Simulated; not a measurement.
# Sn2H8, Hartree-Fock: a self-consistent calculation at fixed positions

Program: an electronic-structure code (development build), plane waves with its own PAW datasets. The cell is strained, with displaced atoms. It was generated, and needn't be a real material.

## Input

Lengths are in Å, energies in eV and positions fractional. Keys for the starting density, mixing and convergence are left out.

```yaml
crystal:
  lattice:
    - [-0.0794, 4.695751, 0.070198]
    - [4.396876, -2.42535, -0.022569]
    - [-0.211697, 2.232649, -7.537496]
  atoms:
    - { symbol: Sn, position: [0.958036, 0.783548, 0.743533] }
    - { symbol: Sn, position: [0.07936, 0.238788, 0.245634] }
    - { symbol: H, position: [0.970904, 0.460291, 0.818693] }
    - { symbol: H, position: [0.286692, 0.032849, 0.694055] }
    - { symbol: H, position: [0.035353, 0.571757, 0.199662] }
    - { symbol: H, position: [0.671071, 0.937318, 0.309691] }
    - { symbol: H, position: [0.739111, 0.646532, 0.583864] }
    - { symbol: H, position: [0.667385, 0.858346, 0.92019] }
    - { symbol: H, position: [0.23043, 0.33863, 0.43756] }
    - { symbol: H, position: [0.296608, 0.143016, 0.097636] }
kpoints:
  mp_grid: { grid: [3, 3, 1], shift: [0, 0, 0] }
magnetization:
  spin_polarized: false
scf:
  occupations: { method: fermi_dirac, width: 0.0536 }
hamiltonian:
  pseudopotentials: { kind: paw }
  xc: hf
total_charge: 2
basis:
  ecutwfc: 420
```

## Result

The hybrid ran on the mesh above. Its free energy and density were then corrected to a 5×4×3 mesh, by adding the change that a PBE run showed between the two meshes.

- Free energy: -12044.5518 eV per cell, -1204.4552 eV per atom (its zero depends on the PAW datasets)
- Valence electrons: 34
- k-points at the start of the run: 5
- Spin: not polarised

Electrons near each atom are the smooth valence density's integral over a sphere (radii in Å: Sn 1.40, H 0.66). The spheres may overlap, only waves up to 11 Å⁻¹ are summed, and the values aren't ionic charges.

| Atom | Electrons |
|---|---|
| Sn 1 | 12.42 |
| Sn 2 | 12.31 |
| H 3 | 0.56 |
| H 4 | 0.84 |
| H 5 | 0.55 |
| H 6 | 0.56 |
| H 7 | 0.59 |
| H 8 | 0.45 |
| H 9 | 0.54 |
| H 10 | 0.74 |

Long-wave Fourier components of the smooth valence density, as its integral over the cell times exp(-iG·r), in electrons:

| h k l | d, Å | Re | Im |
|---|---|---|---|
| 0 0 1 | 7.569 | -0.22 | -0.03 |
| 0 1 0 | 4.354 | 2.96 | -0.20 |
| 1 -1 0 | 4.056 | 9.99 | -0.78 |
| 1 -1 1 | 4.026 | 16.9 | -0.31 |
| 1 0 0 | 3.970 | 18.4 | -2.48 |
| 1 0 1 | 3.893 | -7.30 | 0.41 |
| 0 1 -1 | 3.818 | 19.3 | -1.93 |
| 0 0 2 | 3.785 | -19.9 | -1.63 |
| 0 1 1 | 3.732 | -18.6 | 0.54 |
| 1 -1 -1 | 3.248 | -16.7 | 1.00 |
| 1 0 -1 | 3.230 | 6.58 | -1.08 |
| 1 -1 2 | 3.202 | -9.35 | -0.36 |
| 1 0 2 | 3.110 | -17.2 | 0.99 |
| 0 1 -2 | 2.894 | -2.51 | 0.27 |

This state isn't known to be the ground state.
